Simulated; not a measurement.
# F11NaZr2Cd, r2SCAN: a self-consistent calculation at fixed positions

Program: an electronic-structure code (development build), plane waves with its own PAW datasets. The cell is a known structure type with other elements put in, at an estimated volume. It was generated, and needn't be a real material.

## Input

Lengths are in Å, energies in eV and positions fractional. Keys for the starting density, mixing and convergence are left out.

```yaml
crystal:
  lattice:
    - [7.997066, 0.0, 0.0]
    - [-0.672946, 5.798359, 0.0]
    - [-2.196669, -1.929363, 5.207914]
  atoms:
    - { symbol: F, position: [0.3462, 0.7313, 0.6012] }
    - { symbol: F, position: [0.6538, 0.2687, 0.3988] }
    - { symbol: F, position: [0.0108, 0.3366, 0.3448] }
    - { symbol: F, position: [0.9892, 0.6634, 0.6552] }
    - { symbol: Na, position: [0.0, 0.0, 0.0] }
    - { symbol: F, position: [0.5, 0.5, 0.0] }
    - { symbol: F, position: [0.3136, 0.222, 0.519] }
    - { symbol: F, position: [0.6864, 0.778, 0.481] }
    - { symbol: Zr, position: [0.2311, 0.5042, 0.7359] }
    - { symbol: Zr, position: [0.7689, 0.4958, 0.2641] }
    - { symbol: F, position: [0.1106, 0.2627, 0.8416] }
    - { symbol: F, position: [0.8894, 0.7373, 0.1584] }
    - { symbol: F, position: [0.7144, 0.204, 0.9431] }
    - { symbol: F, position: [0.2856, 0.796, 0.0569] }
    - { symbol: Cd, position: [0.5, 0.0, 0.5] }
kpoints:
  mp_grid: { grid: [3, 4, 4], shift: [0.0, 0.5, 0.0] }
magnetization:
  spin_polarized: false
scf:
  occupations: { method: fermi_dirac, width: 0.0788 }
  lower_state_search: "off"
hamiltonian:
  pseudopotentials: { kind: paw }
  xc: r2scan
basis:
  ecutwfc: 500
```

## Result

- Free energy: -27076.1958 eV per cell, -1805.0797 eV per atom (its zero depends on the PAW datasets)
- Energy extrapolated to zero smearing: -27076.1958 eV per cell
- Valence electrons: 130
- k-points at the start of the run: 24
- Spin: not polarised

Electrons near each atom are the smooth valence density's integral over a sphere (radii in Å: F 0.96, Na 1.40, Zr 1.40, Cd 1.40). The spheres may overlap, only waves up to 11 Å⁻¹ are summed, and the values aren't ionic charges.

| Atom | Electrons |
|---|---|
| F 1 | 6.76 |
| F 2 | 6.76 |
| F 3 | 6.77 |
| F 4 | 6.77 |
| Na 5 | 8.26 |
| F 6 | 6.77 |
| F 7 | 6.76 |
| F 8 | 6.76 |
| Zr 9 | 10.13 |
| Zr 10 | 10.13 |
| F 11 | 6.75 |
| F 12 | 6.75 |
| F 13 | 6.75 |
| F 14 | 6.75 |
| Cd 15 | 18.61 |

Long-wave Fourier components of the smooth valence density, as its integral over the cell times exp(-iG·r), in electrons:

| h k l | d, Å | Re | Im |
|---|---|---|---|
| 1 0 0 | 7.212 | -6.38 | 0.00 |
| 1 0 -1 | 5.441 | -2.54 | 0.00 |
| 0 1 0 | 5.437 | -2.68 | 0.00 |
| 0 0 1 | 5.208 | -15.6 | 0.00 |
| 1 -1 0 | 4.962 | -15.2 | 0.00 |
| 0 1 -1 | 4.654 | -7.70 | 0.00 |
| 1 1 -1 | 4.245 | 57.7 | 0.00 |
| 1 1 0 | 3.908 | -9.38 | 0.00 |
| 2 0 -1 | 3.803 | -10.7 | 0.00 |
| 1 -1 1 | 3.645 | 3.89 | 0.00 |
| 2 0 0 | 3.606 | 5.28 | 0.00 |
| 1 0 1 | 3.571 | 43.9 | 0.00 |
| 1 -1 -1 | 3.542 | 37.5 | 0.00 |
| 2 -1 0 | 3.413 | 38.3 | 0.00 |

This state isn't known to be the ground state.
